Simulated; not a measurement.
# Cr2Sb2S2, PBE0: a self-consistent calculation at fixed positions

Program: an electronic-structure code (development build), plane waves with its own PAW datasets. The cell is a known structure type with other elements put in, at an estimated volume. It was generated, and needn't be a real material.

## Input

Lengths are in Å, energies in eV and positions fractional. Keys for the starting density, mixing and convergence are left out.

```yaml
crystal:
  lattice:
    - [4.980727, 0.0, 0.0]
    - [0.0, 5.98137, 0.0]
    - [0.0, 0.0, 3.687762]
  atoms:
    - { symbol: Cr, position: [0.2806, 0.0, 0.0], spin: 3.0 }
    - { symbol: Cr, position: [0.7194, 0.5, 0.5], spin: 3.0 }
    - { symbol: Sb, position: [0.0412, 0.374, 0.0] }
    - { symbol: Sb, position: [0.9588, 0.874, 0.5] }
    - { symbol: S, position: [0.454, 0.6337, 0.0] }
    - { symbol: S, position: [0.546, 0.1337, 0.5] }
kpoints:
  mp_grid: { grid: [4, 3, 5], shift: [0, 0, 0] }
magnetization:
  spin_polarized: true
scf:
  occupations: { method: fermi_dirac, width: 0.0118 }
hamiltonian:
  pseudopotentials: { kind: paw }
  xc: pbe0
basis:
  ecutwfc: 420
```

## Result

- Free energy: -21537.2499 eV per cell, -3589.5416 eV per atom (its zero depends on the PAW datasets)
- Energy extrapolated to zero smearing: -21537.2499 eV per cell
- Valence electrons: 70
- k-points at the start of the run: 18
- Spin: collinear
- Total spin moment of the cell: about 6.0 μB

Electrons near each atom are the smooth valence density's integral over a sphere (radii in Å: Cr 1.40, Sb 1.40, S 1.32). The spheres may overlap, only waves up to 11 Å⁻¹ are summed, and the values aren't ionic charges. The spin moments are the program's own, from other spheres that don't overlap.

| Atom | Electrons | Spin moment, μB |
|---|---|---|
| Cr 1 | 13.65 | 2.78 |
| Cr 2 | 13.65 | 2.78 |
| Sb 3 | 13.31 | -0.09 |
| Sb 4 | 13.31 | -0.09 |
| S 5 | 5.51 | -0.05 |
| S 6 | 5.51 | -0.05 |

Long-wave Fourier components of the smooth valence density, as its integral over the cell times exp(-iG·r), in electrons:

| h k l | d, Å | Re | Im |
|---|---|---|---|
| 1 0 0 | 4.981 | 10.3 | 0.00 |
| 1 1 0 | 3.828 | -2.39 | -16.0 |
| 1 -1 0 | 3.828 | 2.39 | -16.0 |
| 0 1 1 | 3.139 | 2.70 | -8.88 |
| 0 1 -1 | 3.139 | 2.70 | -8.88 |
| 0 2 0 | 2.991 | 18.0 | 12.5 |
| 1 0 1 | 2.964 | 0.00 | -24.3 |
| 1 0 -1 | 2.964 | 0.00 | -24.3 |
| 1 1 1 | 2.656 | -11.3 | -13.9 |
| 1 1 -1 | 2.656 | -11.3 | -13.9 |
| 1 -1 1 | 2.656 | -11.3 | 13.9 |
| 1 -1 -1 | 2.656 | -11.3 | 13.9 |
| 1 2 0 | 2.564 | -2.88 | 18.6 |
| 1 -2 0 | 2.564 | -2.88 | -18.6 |

This state isn't known to be the ground state. A hybrid can settle in a wrong state on a partly filled d or f shell, so these values are doubtful.
